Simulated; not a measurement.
# Cs2Cl4Au2, PBE: a self-consistent calculation at fixed positions

Program: an electronic-structure code (development build), plane waves with its own PAW datasets. The cell is a known structure type with other elements put in, then strained and with its atoms displaced. It was generated, and needn't be a real material.

## Input

Lengths are in Å, energies in eV and positions fractional. Keys for the starting density, mixing and convergence are left out.

```yaml
crystal:
  lattice:
    - [4.459441, -0.018278, -0.029045]
    - [2.269838, -9.849989, -0.031354]
    - [0.037754, -0.009968, -5.778444]
  atoms:
    - { symbol: Cs, position: [0.548629, 0.829582, 0.765963] }
    - { symbol: Cs, position: [0.446217, 0.167059, 0.24318] }
    - { symbol: Cl, position: [0.203169, 0.56199, 0.737154] }
    - { symbol: Cl, position: [0.808282, 0.443047, 0.242029] }
    - { symbol: Au, position: [0.777494, 0.409752, 0.752516] }
    - { symbol: Au, position: [0.198027, 0.608299, 0.223417] }
    - { symbol: Cl, position: [0.919802, 0.145452, 0.773871] }
    - { symbol: Cl, position: [0.105955, 0.835934, 0.260379] }
kpoints:
  mp_grid: { grid: [4, 2, 3], shift: [0.5, 0.0, 0.0] }
magnetization:
  spin_polarized: false
scf:
  occupations: { method: fermi_dirac }
  lower_state_search: "off"
hamiltonian:
  pseudopotentials: { kind: paw }
  xc: pbe
basis:
  ecutwfc: 420
```

## Result

- Free energy: -41965.5008 eV per cell, -5245.6876 eV per atom (its zero depends on the PAW datasets)
- Energy extrapolated to zero smearing: -41965.5005 eV per cell
- Valence electrons: 84
- k-points at the start of the run: 12
- Spin: not polarised

Electrons near each atom are the smooth valence density's integral over a sphere (radii in Å: Cs 1.40, Cl 1.28, Au 1.40). The spheres may overlap, only waves up to 11 Å⁻¹ are summed, and the values aren't ionic charges.

| Atom | Electrons |
|---|---|
| Cs 1 | 6.68 |
| Cs 2 | 6.68 |
| Cl 3 | 6.17 |
| Cl 4 | 6.15 |
| Au 5 | 17.63 |
| Au 6 | 17.78 |
| Cl 7 | 6.18 |
| Cl 8 | 6.31 |

Long-wave Fourier components of the smooth valence density, as its integral over the cell times exp(-iG·r), in electrons:

| h k l | d, Å | Re | Im |
|---|---|---|---|
| 0 1 0 | 9.841 | -26.5 | 2.36 |
| 0 0 1 | 5.778 | 4.24 | 0.18 |
| 0 1 1 | 4.990 | 12.0 | -0.16 |
| 0 1 -1 | 4.975 | -14.7 | 1.30 |
| 0 2 0 | 4.920 | 7.91 | -2.02 |
| 1 1 0 | 4.356 | 13.3 | -0.27 |
| 1 0 0 | 4.341 | 9.52 | -0.35 |
| 0 2 1 | 3.752 | -18.5 | 1.31 |
| 0 2 -1 | 3.740 | 18.6 | -6.05 |
| 1 2 0 | 3.702 | -22.8 | 1.24 |
| 1 -1 0 | 3.674 | -27.9 | -2.70 |
| 1 1 1 | 3.501 | 25.1 | 1.86 |
| 1 0 1 | 3.491 | -23.9 | -2.66 |
| 1 1 -1 | 3.456 | -23.4 | -0.27 |

This state isn't known to be the ground state.
